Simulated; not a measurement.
# Se4Ga2Cd, PBE0: a self-consistent calculation at fixed positions

Program: an electronic-structure code (development build), plane waves with its own PAW datasets. The cell is strained, with displaced atoms. It was generated, and needn't be a real material.

## Input

Lengths are in Å, energies in eV and positions fractional. Keys for the starting density, mixing and convergence are left out.

```yaml
crystal:
  lattice:
    - [0.03356, 5.59861, 0.017602]
    - [5.625807, 0.03356, -0.025972]
    - [2.853946, 2.799642, -5.244362]
  atoms:
    - { symbol: Se, position: [0.377265, 0.382694, 0.745298] }
    - { symbol: Se, position: [0.60933, 0.138006, 0.259222] }
    - { symbol: Se, position: [0.865538, 0.877906, 0.74402] }
    - { symbol: Se, position: [0.117317, 0.618133, 0.260839] }
    - { symbol: Ga, position: [0.740817, 0.253554, 0.502225] }
    - { symbol: Ga, position: [0.490282, 0.500066, 0.999128] }
    - { symbol: Cd, position: [0.999086, 0.990506, 0.012038] }
kpoints:
  mp_grid: { grid: [2, 2, 2], shift: [0, 0, 0] }
magnetization:
  spin_polarized: false
scf:
  occupations: { method: fermi_dirac }
hamiltonian:
  pseudopotentials: { kind: paw }
  xc: pbe0
basis:
  ecutwfc: 420
```

## Result

The hybrid ran on the mesh above. Its free energy and density were then corrected to a 4×4×4 mesh, by adding the change that a PBE run showed between the two meshes.

- Free energy: -37710.3097 eV per cell, -5387.1871 eV per atom (its zero depends on the PAW datasets)
- Valence electrons: 110
- k-points at the start of the run: 8
- Spin: not polarised

Electrons near each atom are the smooth valence density's integral over a sphere (radii in Å: Se 1.40, Ga 1.40, Cd 1.40). The spheres may overlap, only waves up to 11 Å⁻¹ are summed, and the values aren't ionic charges.

| Atom | Electrons |
|---|---|
| Se 1 | 15.25 |
| Se 2 | 15.24 |
| Se 3 | 15.21 |
| Se 4 | 15.30 |
| Ga 5 | 12.36 |
| Ga 6 | 12.27 |
| Cd 7 | 19.11 |

Long-wave Fourier components of the smooth valence density, as its integral over the cell times exp(-iG·r), in electrons:

| h k l | d, Å | Re | Im |
|---|---|---|---|
| 0 0 1 | 5.240 | 14.4 | -1.04 |
| 0 1 1 | 4.976 | 4.93 | 11.5 |
| 1 0 0 | 4.951 | 4.13 | 10.5 |
| 0 1 0 | 4.937 | 4.13 | -10.8 |
| 1 0 1 | 4.925 | 5.03 | -13.1 |
| 1 1 1 | 3.992 | 15.5 | -0.51 |
| 1 -1 0 | 3.945 | 15.6 | -1.96 |
| 1 1 2 | 3.179 | 32.2 | -45.7 |
| 1 1 0 | 3.172 | 31.5 | 47.0 |
| 1 -1 -1 | 3.168 | 36.5 | -43.2 |
| 1 -1 1 | 3.135 | 29.5 | 44.2 |
| 0 1 2 | 2.980 | 5.24 | -9.81 |
| 1 0 -1 | 2.972 | 5.89 | -7.98 |
| 0 1 -1 | 2.955 | 5.61 | 9.82 |

This state isn't known to be the ground state.
